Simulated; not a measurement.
# CrCaF6, PBE +U: a self-consistent calculation at fixed positions

Program: an electronic-structure code (development build), plane waves with its own PAW datasets. The cell is a slab in vacuum. It was generated, and needn't be a real material.

## Input

Lengths are in Å, energies in eV and positions fractional. Keys for the starting density, mixing and convergence are left out.

```yaml
crystal:
  lattice:
    - [5.40444, 0.0, 0.0]
    - [2.766514, -4.620613, 0.0]
    - [0.0, 0.0, 13.352131]
  atoms:
    - { symbol: Cr, position: [0.953916, 0.941231, 0.044196] }
    - { symbol: Ca, position: [0.299411, 0.245975, 0.213936] }
    - { symbol: F, position: [0.39573, 0.843621, 0.305713] }
    - { symbol: F, position: [0.926206, 0.569994, 0.328737] }
    - { symbol: F, position: [0.611372, 0.337213, 0.331082] }
    - { symbol: F, position: [0.223338, 0.647306, 0.112193] }
    - { symbol: F, position: [0.662318, 0.924681, 0.131466] }
    - { symbol: F, position: [0.017669, 0.228482, 0.130292] }
kpoints:
  mp_grid: { grid: [4, 4, 1], shift: [0.0, 0.0, 0.0] }
magnetization:
  spin_polarized: true
scf:
  occupations: { method: fermi_dirac }
hamiltonian:
  pseudopotentials: { kind: paw }
  xc: pbe
  hubbard: { projectors: atomic, sites: [{ species: Cr, l: d, u_eff: 6.78 }] }
basis:
  ecutwfc: 420
```

## Result

- Free energy: -10039.1358 eV per cell, -1254.8920 eV per atom (its zero depends on the PAW datasets)
- Energy extrapolated to zero smearing: -10039.0841 eV per cell
- Valence electrons: 66
- k-points at the start of the run: 10
- Spin: collinear
- Total spin moment of the cell: about 2.0 μB

Electrons near each atom are the smooth valence density's integral over a sphere (radii in Å: Cr 1.40, Ca 1.40, F 0.96). The spheres may overlap, only waves up to 11 Å⁻¹ are summed, and the values aren't ionic charges. The spin moments are the program's own, from other spheres that don't overlap.

| Atom | Electrons | Spin moment, μB |
|---|---|---|
| Cr 1 | 13.42 | 2.78 |
| Ca 2 | 8.77 | 0.00 |
| F 3 | 6.43 | -0.59 |
| F 4 | 6.41 | -0.64 |
| F 5 | 6.38 | -0.68 |
| F 6 | 6.77 | -0.04 |
| F 7 | 6.71 | -0.03 |
| F 8 | 6.75 | -0.02 |

Eigenvalues of the Hubbard occupation matrices (spin up; spin down):

- Cr 1 3d: 0.27 0.97 0.98 0.99 0.99; 0.04 0.07 0.08 0.10 0.19

Long-wave Fourier components of the smooth valence density, as its integral over the cell times exp(-iG·r), in electrons:

| h k l | d, Å | Re | Im |
|---|---|---|---|
| 0 0 1 | 13.352 | 20.6 | -46.6 |
| 0 0 2 | 6.676 | -9.24 | -15.0 |
| 1 1 0 | 4.693 | 0.92 | 6.02 |
| 1 0 0 | 4.637 | 8.50 | -2.32 |
| 0 1 0 | 4.621 | 7.90 | 1.09 |
| 0 0 3 | 4.451 | 7.38 | -12.4 |
| 1 1 1 | 4.428 | 6.76 | 14.9 |
| 1 1 -1 | 4.428 | 6.14 | 4.30 |
| 1 0 1 | 4.380 | 9.99 | -1.88 |
| 1 0 -1 | 4.380 | 17.9 | -2.32 |
| 0 1 1 | 4.367 | 12.0 | 2.52 |
| 0 1 -1 | 4.367 | 16.9 | 4.18 |
| 1 1 2 | 3.840 | 21.8 | 7.72 |
| 1 1 -2 | 3.840 | 5.85 | 8.83 |

This state isn't known to be the ground state.
